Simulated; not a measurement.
# Sn4Sr2Cu2, r2SCAN: a self-consistent calculation at fixed positions

Program: an electronic-structure code (development build), plane waves with its own PAW datasets. The cell is strained, with displaced atoms. It was generated, and needn't be a real material.

## Input

Lengths are in Å, energies in eV and positions fractional. Keys for the starting density, mixing and convergence are left out.

```yaml
crystal:
  lattice:
    - [4.469424, 0.063956, -0.005705]
    - [2.097913, -9.59446, 0.016583]
    - [0.005643, 0.008987, -4.302685]
  atoms:
    - { symbol: Sn, position: [0.053106, 0.911608, 0.792663] }
    - { symbol: Sn, position: [0.958862, 0.085965, 0.244497] }
    - { symbol: Sr, position: [0.392863, 0.233063, 0.718846] }
    - { symbol: Sr, position: [0.578318, 0.784155, 0.244485] }
    - { symbol: Sn, position: [0.761166, 0.490423, 0.751499] }
    - { symbol: Sn, position: [0.236483, 0.510648, 0.258976] }
    - { symbol: Cu, position: [0.233118, 0.643725, 0.803945] }
    - { symbol: Cu, position: [0.774162, 0.348318, 0.255879] }
kpoints:
  mp_grid: { grid: [4, 2, 4], shift: [0.5, 0.5, 0.5] }
magnetization:
  spin_polarized: false
scf:
  occupations: { method: fermi_dirac }
  lower_state_search: "off"
hamiltonian:
  pseudopotentials: { kind: paw }
  xc: r2scan
basis:
  ecutwfc: 500
```

## Result

- Free energy: -44529.7956 eV per cell, -5566.2244 eV per atom (its zero depends on the PAW datasets)
- Energy extrapolated to zero smearing: -44529.7571 eV per cell
- Valence electrons: 114
- k-points at the start of the run: 16
- Spin: not polarised

Electrons near each atom are the smooth valence density's integral over a sphere (radii in Å: Sn 1.40, Sr 1.40, Cu 1.40). The spheres may overlap, only waves up to 11 Å⁻¹ are summed, and the values aren't ionic charges.

| Atom | Electrons |
|---|---|
| Sn 1 | 12.47 |
| Sn 2 | 12.47 |
| Sr 3 | 8.09 |
| Sr 4 | 8.09 |
| Sn 5 | 12.50 |
| Sn 6 | 12.50 |
| Cu 7 | 18.85 |
| Cu 8 | 18.78 |

Long-wave Fourier components of the smooth valence density, as its integral over the cell times exp(-iG·r), in electrons:

| h k l | d, Å | Re | Im |
|---|---|---|---|
| 0 1 0 | 9.623 | -23.0 | -0.45 |
| 0 2 0 | 4.812 | 9.23 | 0.98 |
| 1 0 0 | 4.380 | 15.1 | -1.85 |
| 1 1 0 | 4.325 | 35.0 | -0.89 |
| 0 0 1 | 4.303 | 6.52 | -1.40 |
| 0 1 -1 | 3.934 | 22.3 | 8.43 |
| 0 1 1 | 3.922 | -22.4 | 6.15 |
| 1 -1 0 | 3.716 | -12.9 | 1.40 |
| 1 2 0 | 3.618 | -11.9 | -1.26 |
| 0 2 -1 | 3.214 | -13.2 | -4.32 |
| 0 3 0 | 3.208 | 5.53 | 3.00 |
| 0 2 1 | 3.201 | 14.3 | -2.20 |
| 1 0 1 | 3.075 | 24.9 | -5.69 |
| 1 0 -1 | 3.064 | -18.2 | -4.07 |

This state isn't known to be the ground state.
